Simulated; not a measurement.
# Re4Co4B4, PBE: a self-consistent calculation at fixed positions

Program: an electronic-structure code (development build), plane waves with its own PAW datasets. The cell is strained, with displaced atoms. It was generated, and needn't be a real material.

## Input

Lengths are in Å, energies in eV and positions fractional. Keys for the starting density, mixing and convergence are left out.

```yaml
crystal:
  lattice:
    - [5.732399, 0.125248, 0.109677]
    - [0.071428, 3.182519, -0.081339]
    - [0.127271, -0.165505, 6.600563]
  atoms:
    - { symbol: Re, position: [0.030499, 0.261289, 0.184157] }
    - { symbol: Re, position: [0.473484, 0.777837, 0.677064] }
    - { symbol: Re, position: [0.52396, 0.238079, 0.328196] }
    - { symbol: Re, position: [0.979366, 0.75224, 0.808339] }
    - { symbol: Co, position: [0.136129, 0.229551, 0.568366] }
    - { symbol: Co, position: [0.35608, 0.74669, 0.064574] }
    - { symbol: Co, position: [0.646465, 0.305018, 0.932801] }
    - { symbol: Co, position: [0.842582, 0.745922, 0.449452] }
    - { symbol: B, position: [0.761562, 0.24368, 0.62845] }
    - { symbol: B, position: [0.73909, 0.745768, 0.12278] }
    - { symbol: B, position: [0.278978, 0.278734, 0.886253] }
    - { symbol: B, position: [0.247236, 0.734832, 0.382412] }
kpoints:
  mp_grid: { grid: [3, 6, 3], shift: [0.0, 0.5, 0.0] }
magnetization:
  spin_polarized: false
scf:
  occupations: { method: fermi_dirac }
  lower_state_search: "off"
hamiltonian:
  pseudopotentials: { kind: paw }
  xc: pbe
basis:
  ecutwfc: 420
```

## Result

- Free energy: -64602.4665 eV per cell, -5383.5389 eV per atom (its zero depends on the PAW datasets)
- Energy extrapolated to zero smearing: -64602.3095 eV per cell
- Valence electrons: 140
- k-points at the start of the run: 27
- Spin: not polarised

Electrons near each atom are the smooth valence density's integral over a sphere (radii in Å: Re 1.40, Co 1.39, B 1.15). The spheres may overlap, only waves up to 11 Å⁻¹ are summed, and the values aren't ionic charges.

| Atom | Electrons |
|---|---|
| Re 1 | 13.84 |
| Re 2 | 14.01 |
| Re 3 | 13.97 |
| Re 4 | 13.92 |
| Co 5 | 17.84 |
| Co 6 | 17.80 |
| Co 7 | 17.78 |
| Co 8 | 17.82 |
| B 9 | 3.33 |
| B 10 | 3.17 |
| B 11 | 3.25 |
| B 12 | 3.22 |

Long-wave Fourier components of the smooth valence density, as its integral over the cell times exp(-iG·r), in electrons:

| h k l | d, Å | Re | Im |
|---|---|---|---|
| 0 0 1 | 6.590 | -2.35 | 2.34 |
| 1 0 0 | 5.725 | -0.71 | 0.48 |
| 1 0 1 | 4.410 | -16.1 | -0.28 |
| 1 0 -1 | 4.239 | -13.8 | -3.28 |
| 0 0 2 | 3.295 | 14.3 | -2.17 |
| 0 1 0 | 3.177 | -2.09 | 0.79 |
| 0 1 -1 | 2.922 | -0.15 | -0.49 |
| 1 0 2 | 2.907 | -27.9 | -1.06 |
| 2 0 0 | 2.862 | 11.7 | -1.02 |
| 1 1 0 | 2.833 | 0.64 | -5.79 |
| 1 0 -2 | 2.808 | 24.6 | 5.26 |
| 0 1 1 | 2.805 | -12.1 | 0.46 |
| 1 -1 0 | 2.725 | 1.89 | -2.60 |
| 2 0 1 | 2.665 | 8.34 | 1.19 |

This state isn't known to be the ground state.
